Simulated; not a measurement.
# Ba2Co2P2F2, PBE: a self-consistent calculation at fixed positions

Program: an electronic-structure code (development build), plane waves with its own PAW datasets. The cell is a known structure type with other elements put in, at an estimated volume. It was generated, and needn't be a real material.

## Input

Lengths are in Å, energies in eV and positions fractional. Keys for the starting density, mixing and convergence are left out.

```yaml
crystal:
  lattice:
    - [4.077834, 0.0, 0.0]
    - [0.0, 4.077834, 0.0]
    - [0.0, 0.0, 9.278795]
  atoms:
    - { symbol: Ba, position: [0.25, 0.25, 0.33177] }
    - { symbol: Ba, position: [0.75, 0.75, 0.66823] }
    - { symbol: Co, position: [0.25, 0.75, 0.0] }
    - { symbol: Co, position: [0.75, 0.25, 0.0] }
    - { symbol: P, position: [0.75, 0.75, 0.1491] }
    - { symbol: P, position: [0.25, 0.25, 0.8509] }
    - { symbol: F, position: [0.25, 0.75, 0.5] }
    - { symbol: F, position: [0.75, 0.25, 0.5] }
kpoints:
  mp_grid: { grid: [5, 5, 2], shift: [0.5, 0.5, 0.5] }
magnetization:
  spin_polarized: false
scf:
  occupations: { method: fermi_dirac }
  lower_state_search: "off"
hamiltonian:
  pseudopotentials: { kind: paw }
  xc: pbe
basis:
  ecutwfc: 420
```

## Result

- Free energy: -25288.0648 eV per cell, -3161.0081 eV per atom (its zero depends on the PAW datasets)
- Energy extrapolated to zero smearing: -25287.9633 eV per cell
- Valence electrons: 78
- k-points at the start of the run: 6
- Spin: not polarised

Electrons near each atom are the smooth valence density's integral over a sphere (radii in Å: Ba 1.40, Co 1.39, P 1.39, F 0.96). The spheres may overlap, only waves up to 11 Å⁻¹ are summed, and the values aren't ionic charges.

| Atom | Electrons |
|---|---|
| Ba 1 | 7.44 |
| Ba 2 | 7.44 |
| Co 3 | 16.45 |
| Co 4 | 16.45 |
| P 5 | 4.49 |
| P 6 | 4.49 |
| F 7 | 6.73 |
| F 8 | 6.73 |

Long-wave Fourier components of the smooth valence density, as its integral over the cell times exp(-iG·r), in electrons:

| h k l | d, Å | Re | Im |
|---|---|---|---|
| 0 0 1 | 9.279 | 15.9 | 0.00 |
| 0 0 2 | 4.639 | 34.1 | 0.00 |
| 0 1 1 | 3.733 | -4.19 | 0.00 |
| 0 1 -1 | 3.733 | 4.19 | 0.00 |
| 1 0 1 | 3.733 | -4.19 | 0.00 |
| 1 0 -1 | 3.733 | 4.19 | 0.00 |
| 0 0 3 | 3.093 | 17.8 | 0.00 |
| 0 1 2 | 3.063 | 9.63 | 0.00 |
| 0 1 -2 | 3.063 | -9.63 | 0.00 |
| 1 0 2 | 3.063 | 9.63 | 0.00 |
| 1 0 -2 | 3.063 | -9.63 | 0.00 |
| 1 1 0 | 2.884 | 25.8 | 0.00 |
| 1 -1 0 | 2.884 | -25.8 | 0.00 |
| 1 1 1 | 2.754 | 14.7 | 0.00 |

This state isn't known to be the ground state.
